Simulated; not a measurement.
# NaCoZr2F11, RPBE: a self-consistent calculation at fixed positions

Program: an electronic-structure code (development build), plane waves with its own PAW datasets. The cell is strained, with displaced atoms. It was generated, and needn't be a real material.

## Input

Lengths are in Å, energies in eV and positions fractional. Keys for the starting density, mixing and convergence are left out.

```yaml
crystal:
  lattice:
    - [4.599243, 3.480832, -0.028301]
    - [4.579091, -3.453652, -0.110916]
    - [3.578068, -0.075144, -7.182762]
  atoms:
    - { symbol: Na, position: [0.003886, 0.006824, 0.993563] }
    - { symbol: Co, position: [0.997303, 0.997013, 0.504152] }
    - { symbol: Zr, position: [0.502019, 0.499213, 0.771897] }
    - { symbol: Zr, position: [0.4942, 0.494314, 0.234711] }
    - { symbol: F, position: [0.496271, 0.494029, 0.501305] }
    - { symbol: F, position: [0.328534, 0.675055, 0.000362] }
    - { symbol: F, position: [0.663599, 0.334267, 0.997854] }
    - { symbol: F, position: [0.248977, 0.249264, 0.351205] }
    - { symbol: F, position: [0.750749, 0.751821, 0.650792] }
    - { symbol: F, position: [0.267226, 0.269725, 0.886755] }
    - { symbol: F, position: [0.726813, 0.738332, 0.109257] }
    - { symbol: F, position: [0.221831, 0.808483, 0.689294] }
    - { symbol: F, position: [0.194683, 0.781335, 0.315098] }
    - { symbol: F, position: [0.775321, 0.192937, 0.311663] }
    - { symbol: F, position: [0.803972, 0.220098, 0.686423] }
kpoints:
  mp_grid: { grid: [4, 4, 3], shift: [0.0, 0.0, 0.0] }
magnetization:
  spin_polarized: false
scf:
  occupations: { method: cold, width: 0.0107 }
  lower_state_search: "off"
hamiltonian:
  pseudopotentials: { kind: paw }
  xc: rpbe
basis:
  ecutwfc: 420
```

## Result

- Free energy: -23932.6050 eV per cell, -1595.5070 eV per atom (its zero depends on the PAW datasets)
- Energy extrapolated to zero smearing: -23932.6048 eV per cell
- Valence electrons: 127
- k-points at the start of the run: 26
- Spin: not polarised

Electrons near each atom are the smooth valence density's integral over a sphere (radii in Å: Na 1.40, Co 1.39, Zr 1.40, F 0.96). The spheres may overlap, only waves up to 11 Å⁻¹ are summed, and the values aren't ionic charges.

| Atom | Electrons |
|---|---|
| Na 1 | 8.34 |
| Co 2 | 16.18 |
| Zr 3 | 10.27 |
| Zr 4 | 10.24 |
| F 5 | 6.74 |
| F 6 | 6.75 |
| F 7 | 6.76 |
| F 8 | 6.74 |
| F 9 | 6.74 |
| F 10 | 6.78 |
| F 11 | 6.75 |
| F 12 | 6.71 |
| F 13 | 6.70 |
| F 14 | 6.72 |
| F 15 | 6.71 |

Long-wave Fourier components of the smooth valence density, as its integral over the cell times exp(-iG·r), in electrons:

| h k l | d, Å | Re | Im |
|---|---|---|---|
| 0 0 1 | 7.126 | -6.45 | 1.03 |
| 1 0 0 | 5.324 | -2.91 | -0.45 |
| 0 1 0 | 5.240 | -1.66 | -0.42 |
| 0 1 1 | 5.043 | -14.3 | 0.46 |
| 1 0 1 | 4.992 | -14.8 | 0.54 |
| 1 1 1 | 4.553 | -7.58 | -0.76 |
| 1 1 0 | 4.076 | 54.8 | 0.98 |
| 1 0 -1 | 3.784 | -9.72 | -1.06 |
| 0 1 -1 | 3.704 | -9.54 | -0.42 |
| 1 1 2 | 3.635 | 4.81 | 0.33 |
| 0 0 2 | 3.563 | 6.62 | 0.68 |
| 0 1 2 | 3.501 | 39.1 | -0.56 |
| 1 -1 0 | 3.466 | 36.4 | -0.08 |
| 1 0 2 | 3.443 | 39.2 | -0.41 |

This state isn't known to be the ground state.
